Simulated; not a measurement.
# GaAs, a composed functional: a self-consistent calculation at fixed positions

Program: an electronic-structure code (development build), plane waves with its own PAW datasets. The cell is a known structure type with other elements put in, at an estimated volume. It was generated, and needn't be a real material.

## Input

Lengths are in Å, energies in eV and positions fractional. Keys for the starting density, mixing and convergence are left out.

```yaml
crystal:
  lattice:
    - [0.0, 2.66815, 2.66815]
    - [2.66815, 0.0, 2.66815]
    - [2.66815, 2.66815, 0.0]
  atoms:
    - { symbol: Ga, position: [0.0, 0.0, 0.0] }
    - { symbol: As, position: [0.25, 0.25, 0.25] }
kpoints:
  mp_grid: { grid: [6, 6, 6], shift: [0.0, 0.0, 0.0] }
magnetization:
  spin_polarized: false
scf:
  occupations: { method: fermi_dirac }
  lower_state_search: "off"
hamiltonian:
  pseudopotentials: { kind: paw }
  xc: { exchange: r2scan, correlation: pbe }
basis:
  ecutwfc: 500
```

## Result

- Free energy: -8654.4134 eV per cell, -4327.2067 eV per atom (its zero depends on the PAW datasets)
- Energy extrapolated to zero smearing: -8654.4134 eV per cell
- Valence electrons: 28
- k-points at the start of the run: 16
- Spin: not polarised

Electrons near each atom are the smooth valence density's integral over a sphere (radii in Å: Ga 1.40, As 1.40). The spheres may overlap, only waves up to 11 Å⁻¹ are summed, and the values aren't ionic charges.

| Atom | Electrons |
|---|---|
| Ga 1 | 12.61 |
| As 2 | 14.56 |

Long-wave Fourier components of the smooth valence density, as its integral over the cell times exp(-iG·r), in electrons:

| h k l | d, Å | Re | Im |
|---|---|---|---|
| 0 0 1 | 3.081 | 9.24 | -10.3 |
| 0 1 0 | 3.081 | 9.24 | -10.3 |
| 1 0 0 | 3.081 | 9.24 | -10.3 |
| 1 1 1 | 3.081 | 9.24 | 10.3 |
| 0 1 1 | 2.668 | -0.81 | 0.00 |
| 1 0 1 | 2.668 | -0.81 | 0.00 |
| 1 1 0 | 2.668 | -0.81 | 0.00 |
| 0 1 -1 | 1.887 | 13.3 | 0.00 |
| 1 0 -1 | 1.887 | 13.3 | 0.00 |
| 1 1 2 | 1.887 | 13.3 | 0.00 |
| 1 2 1 | 1.887 | 13.3 | 0.00 |
| 1 -1 0 | 1.887 | 13.3 | 0.00 |
| 2 1 1 | 1.887 | 13.3 | 0.00 |
| 0 1 2 | 1.609 | 5.70 | 5.49 |

This state isn't known to be the ground state.
